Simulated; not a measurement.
# FeC3N3, PBE: a self-consistent calculation at fixed positions

Program: an electronic-structure code (development build), plane waves with its own PAW datasets. The system is an isolated atom, molecule or cluster in a periodic box.

## Input

Lengths are in Å, energies in eV and positions fractional. Keys for the starting density, mixing and convergence are left out.

```yaml
crystal:
  lattice:
    - [18.149835, 0.0, 0.0]
    - [0.0, 18.149835, 0.0]
    - [0.0, 0.0, 18.149835]
  atoms:
    - { symbol: Fe, position: [0.5, 0.5, 0.5], spin: 4 }
    - { symbol: C, position: [0.605609122, 0.5, 0.5] }
    - { symbol: "N", position: [0.669521549, 0.5, 0.5] }
    - { symbol: C, position: [0.447195439, 0.591460182, 0.5] }
    - { symbol: "N", position: [0.415239225, 0.646809968, 0.5] }
    - { symbol: C, position: [0.447195439, 0.408539818, 0.5] }
    - { symbol: "N", position: [0.415239225, 0.353190032, 0.5] }
kpoints:
  mp_grid: { grid: [1, 1, 1], shift: [0.0, 0.0, 0.0] }
magnetization:
  spin_polarized: true
scf:
  occupations: { method: gaussian, width: 0.1331 }
hamiltonian:
  pseudopotentials: { kind: paw }
  xc: pbe
basis:
  ecutwfc: 420
```

## Result

- Free energy: -6377.8301 eV per cell, -911.1186 eV per atom (its zero depends on the PAW datasets)
- Energy extrapolated to zero smearing: -6377.8298 eV per cell
- Valence electrons: 43
- k-points at the start of the run: 1
- Spin: collinear
- Total spin moment of the cell: about 5.0 μB

Electrons near each atom are the smooth valence density's integral over a sphere (radii in Å: Fe 1.40, C 1.06, N 1.02). The spheres may overlap, only waves up to 11 Å⁻¹ are summed, and the values aren't ionic charges. The spin moments are the program's own, from other spheres that don't overlap.

| Atom | Electrons | Spin moment, μB |
|---|---|---|
| Fe 1 | 15.66 | 3.33 |
| C 2 | 4.68 | 0.01 |
| N 3 | 5.17 | 0.09 |
| C 4 | 4.68 | 0.01 |
| N 5 | 5.17 | 0.09 |
| C 6 | 4.68 | 0.01 |
| N 7 | 5.17 | 0.09 |

Long-wave Fourier components of the smooth valence density, as its integral over the cell times exp(-iG·r), in electrons:

| h k l | d, Å | Re | Im |
|---|---|---|---|
| 0 0 1 | 18.150 | -42.4 | 0.00 |
| 0 1 0 | 18.150 | -37.1 | 0.00 |
| 1 0 0 | 18.150 | -37.1 | -0.87 |
| 0 1 1 | 12.834 | 36.6 | 0.00 |
| 0 1 -1 | 12.834 | 36.6 | 0.00 |
| 1 0 1 | 12.834 | 36.6 | 0.86 |
| 1 0 -1 | 12.834 | 36.6 | 0.86 |
| 1 1 0 | 12.834 | 32.0 | -1.60 |
| 1 -1 0 | 12.834 | 32.0 | -1.60 |
| 1 1 1 | 10.479 | -31.6 | 1.58 |
| 1 1 -1 | 10.479 | -31.6 | 1.58 |
| 1 -1 1 | 10.479 | -31.6 | 1.58 |
| 1 -1 -1 | 10.479 | -31.6 | 1.58 |
| 0 0 2 | 9.075 | 40.9 | 0.00 |

This state isn't known to be the ground state.
